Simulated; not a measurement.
# YRu2Si2, a composed functional: a self-consistent calculation at fixed positions

Program: an electronic-structure code (development build), plane waves with its own PAW datasets. The cell matches entry 1538179 of the Crystallography Open Database, at 1.021 times its volume per atom.

## Input

Lengths are in Å, energies in eV and positions fractional. Keys for the starting density, mixing and convergence are left out.

```yaml
crystal:
  lattice:
    - [0.0, 4.184376, 0.0]
    - [4.184376, 0.0, 0.0]
    - [2.092188, 2.092188, -4.801455]
  atoms:
    - { symbol: "Y", position: [0.0, 0.0, 0.0] }
    - { symbol: Ru, position: [0.75, 0.25, 0.5] }
    - { symbol: Ru, position: [0.25, 0.75, 0.5] }
    - { symbol: Si, position: [0.375, 0.375, 0.25] }
    - { symbol: Si, position: [0.625, 0.625, 0.75] }
kpoints:
  mp_grid: { grid: [5, 5, 4], shift: [0.5, 0.5, 0.0] }
magnetization:
  spin_polarized: false
scf:
  occupations: { method: fermi_dirac, width: 0.127 }
  lower_state_search: "off"
hamiltonian:
  pseudopotentials: { kind: paw }
  xc: { exchange: { pbe: 0.13, rpw86: 0.87 }, correlation: lyp }
basis:
  ecutwfc: 420
```

## Result

- Free energy: -17004.9340 eV per cell, -3400.9868 eV per atom (its zero depends on the PAW datasets)
- Energy extrapolated to zero smearing: -17004.8653 eV per cell
- Valence electrons: 51
- k-points at the start of the run: 33
- Spin: not polarised

Electrons near each atom are the smooth valence density's integral over a sphere (radii in Å: Y 1.40, Ru 1.40, Si 1.40). The spheres may overlap, only waves up to 11 Å⁻¹ are summed, and the values aren't ionic charges.

| Atom | Electrons |
|---|---|
| Y 1 | 8.86 |
| Ru 2 | 15.42 |
| Ru 3 | 15.42 |
| Si 4 | 3.96 |
| Si 5 | 3.96 |

Long-wave Fourier components of the smooth valence density, as its integral over the cell times exp(-iG·r), in electrons:

| h k l | d, Å | Re | Im |
|---|---|---|---|
| 0 0 1 | 4.801 | -18.3 | 0.00 |
| 0 1 0 | 3.836 | 4.00 | 0.00 |
| 0 1 1 | 3.836 | 4.00 | 0.00 |
| 1 0 0 | 3.836 | 4.00 | 0.00 |
| 1 0 1 | 3.836 | 4.00 | 0.00 |
| 1 1 1 | 2.959 | -11.8 | 0.00 |
| 1 -1 0 | 2.959 | -11.8 | 0.00 |
| 0 1 2 | 2.542 | 5.14 | 0.00 |
| 0 1 -1 | 2.542 | 5.14 | 0.00 |
| 1 0 2 | 2.542 | 5.14 | 0.00 |
| 1 0 -1 | 2.542 | 5.14 | 0.00 |
| 1 1 0 | 2.519 | 20.3 | 0.00 |
| 1 1 2 | 2.519 | 20.3 | 0.00 |
| 1 -1 1 | 2.519 | 20.3 | 0.00 |

This state isn't known to be the ground state.
